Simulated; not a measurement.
# Ru6Nb2, r2SCAN with spin-orbit coupling: a self-consistent calculation at fixed positions

Program: an electronic-structure code (development build), plane waves with its own PAW datasets. The cell is a known structure type with other elements put in, at an estimated volume. It was generated, and needn't be a real material.

## Input

Lengths are in Å, energies in eV and positions fractional. Keys for the starting density, mixing and convergence are left out.

```yaml
crystal:
  lattice:
    - [5.435377, 0.0, 0.0]
    - [0.0, 4.525939, 0.0]
    - [0.0, 0.0, 4.849979]
  atoms:
    - { symbol: Ru, position: [0.25, 0.0, 0.833] }
    - { symbol: Ru, position: [0.75, 0.0, 0.833] }
    - { symbol: Ru, position: [0.75, 0.5, 0.167] }
    - { symbol: Ru, position: [0.25, 0.5, 0.167] }
    - { symbol: Nb, position: [0.0, 0.0, 0.33] }
    - { symbol: Nb, position: [0.5, 0.5, 0.67] }
    - { symbol: Ru, position: [0.0, 0.5, 0.67] }
    - { symbol: Ru, position: [0.5, 0.0, 0.33] }
kpoints:
  mp_grid: { grid: [4, 4, 4], shift: [0.0, 0.5, 0.5] }
magnetization:
  noncollinear: true
  spin_orbit: true
scf:
  occupations: { method: fermi_dirac }
hamiltonian:
  pseudopotentials: { kind: paw_fr }
  xc: r2scan
basis:
  ecutwfc: 500
```

## Result

- Free energy: -44422.5905 eV per cell, -5552.8238 eV per atom (its zero depends on the PAW datasets)
- Energy extrapolated to zero smearing: -44422.4041 eV per cell
- Valence electrons: 122
- k-points at the start of the run: 12
- Spin: spinor wavefunctions, with every site's spin moment under 0.01 μB

Electrons near each atom are the smooth valence density's integral over a sphere (radii in Å: Ru 1.40, Nb 1.40). The spheres may overlap, only waves up to 11 Å⁻¹ are summed, and the values aren't ionic charges.

| Atom | Electrons |
|---|---|
| Ru 1 | 15.32 |
| Ru 2 | 15.32 |
| Ru 3 | 15.32 |
| Ru 4 | 15.32 |
| Nb 5 | 11.51 |
| Nb 6 | 11.51 |
| Ru 7 | 15.31 |
| Ru 8 | 15.31 |

Long-wave Fourier components of the smooth valence density, as its integral over the cell times exp(-iG·r), in electrons:

| h k l | d, Å | Re | Im |
|---|---|---|---|
| 0 0 1 | 4.850 | 3.87 | 0.00 |
| 1 0 1 | 3.619 | 0.00 | 5.34 |
| 1 0 -1 | 3.619 | 0.00 | -5.34 |
| 1 1 0 | 3.478 | -6.07 | 0.00 |
| 1 -1 0 | 3.478 | -6.07 | 0.00 |
| 0 1 1 | 3.309 | 0.00 | 4.89 |
| 0 1 -1 | 3.309 | 0.00 | -4.89 |
| 1 1 1 | 2.826 | 2.74 | 0.00 |
| 1 1 -1 | 2.826 | 2.74 | 0.00 |
| 1 -1 1 | 2.826 | 2.74 | 0.00 |
| 1 -1 -1 | 2.826 | 2.74 | 0.00 |
| 2 0 0 | 2.718 | -5.50 | 0.00 |
| 0 0 2 | 2.425 | -29.0 | 0.00 |
| 2 0 1 | 2.371 | -26.6 | 0.00 |

This state isn't known to be the ground state.
